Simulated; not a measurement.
# Li3LaBi2S2Cu2Ce2O2, a composed functional: a self-consistent calculation at fixed positions

Program: an electronic-structure code (development build), plane waves with its own PAW datasets. The cell is a stack of two films. It was generated, and needn't be a real material.

## Input

Lengths are in Å, energies in eV and positions fractional. Keys for the starting density, mixing and convergence are left out.

```yaml
crystal:
  lattice:
    - [7.883331, -0.100628, -0.170234]
    - [0.054611, -4.448404, 0.067116]
    - [-0.189153, -0.137415, 9.057521]
  atoms:
    - { symbol: Li, position: [0.80109, 0.507975, 0.255608] }
    - { symbol: Li, position: [0.514009, 0.97021, 0.040341] }
    - { symbol: Li, position: [0.693467, 0.013103, 0.401666] }
    - { symbol: La, position: [0.153976, 0.051228, 0.376066] }
    - { symbol: Bi, position: [0.438999, 0.50526, 0.218779] }
    - { symbol: Bi, position: [0.868642, 0.008248, 0.056903] }
    - { symbol: S, position: [0.649307, 0.834034, 0.837194] }
    - { symbol: S, position: [0.324379, 0.341467, 0.626491] }
    - { symbol: Cu, position: [0.464321, 0.372557, 0.841552] }
    - { symbol: Cu, position: [0.466878, 0.880979, 0.649124] }
    - { symbol: Ce, position: [0.147564, 0.842687, 0.815977] }
    - { symbol: Ce, position: [0.847026, 0.326216, 0.619069] }
    - { symbol: O, position: [0.954086, 0.344858, 0.831828] }
    - { symbol: O, position: [0.995986, 0.859322, 0.608873] }
kpoints:
  mp_grid: { grid: [3, 4, 2], shift: [0.5, 0.0, 0.5] }
magnetization:
  spin_polarized: false
scf:
  occupations: { method: gaussian, width: 0.0237 }
  lower_state_search: "off"
hamiltonian:
  pseudopotentials: { kind: paw }
  xc: { exchange: pbe, correlation: none }
basis:
  ecutwfc: 420
```

## Result

- Free energy: -60334.6144 eV per cell, -4309.6153 eV per atom (its zero depends on the PAW datasets)
- Energy extrapolated to zero smearing: -60334.6105 eV per cell
- Valence electrons: 136
- k-points at the start of the run: 12
- Spin: not polarised

Electrons near each atom are the smooth valence density's integral over a sphere (radii in Å: Li 1.40, La 1.40, Bi 1.40, S 1.32, Cu 1.40, Ce 1.40, O 0.95). The spheres may overlap, only waves up to 11 Å⁻¹ are summed, and the values aren't ionic charges.

| Atom | Electrons |
|---|---|
| Li 1 | 2.70 |
| Li 2 | 2.99 |
| Li 3 | 2.58 |
| La 4 | 8.12 |
| Bi 5 | 12.88 |
| Bi 6 | 12.85 |
| S 7 | 5.41 |
| S 8 | 5.43 |
| Cu 9 | 18.47 |
| Cu 10 | 18.65 |
| Ce 11 | 9.32 |
| Ce 12 | 9.47 |
| O 13 | 5.63 |
| O 14 | 5.67 |

Long-wave Fourier components of the smooth valence density, as its integral over the cell times exp(-iG·r), in electrons:

| h k l | d, Å | Re | Im |
|---|---|---|---|
| 0 0 1 | 9.048 | 2.21 | 34.1 |
| 1 0 0 | 7.876 | -18.8 | -3.59 |
| 1 0 -1 | 6.072 | -5.59 | 18.2 |
| 1 0 1 | 5.818 | 2.12 | -1.94 |
| 0 0 2 | 4.524 | -21.4 | -7.46 |
| 0 1 0 | 4.446 | 9.73 | -3.19 |
| 0 1 1 | 4.040 | -7.64 | -1.86 |
| 1 0 -2 | 3.998 | 10.9 | 10.7 |
| 0 1 -1 | 3.942 | -6.51 | -10.2 |
| 2 0 0 | 3.938 | 34.5 | 27.2 |
| 1 1 0 | 3.915 | 19.3 | 1.99 |
| 1 0 2 | 3.852 | 27.1 | 13.4 |
| 1 -1 0 | 3.829 | 12.1 | 6.20 |
| 2 0 -1 | 3.669 | 8.73 | -16.6 |

This state isn't known to be the ground state.
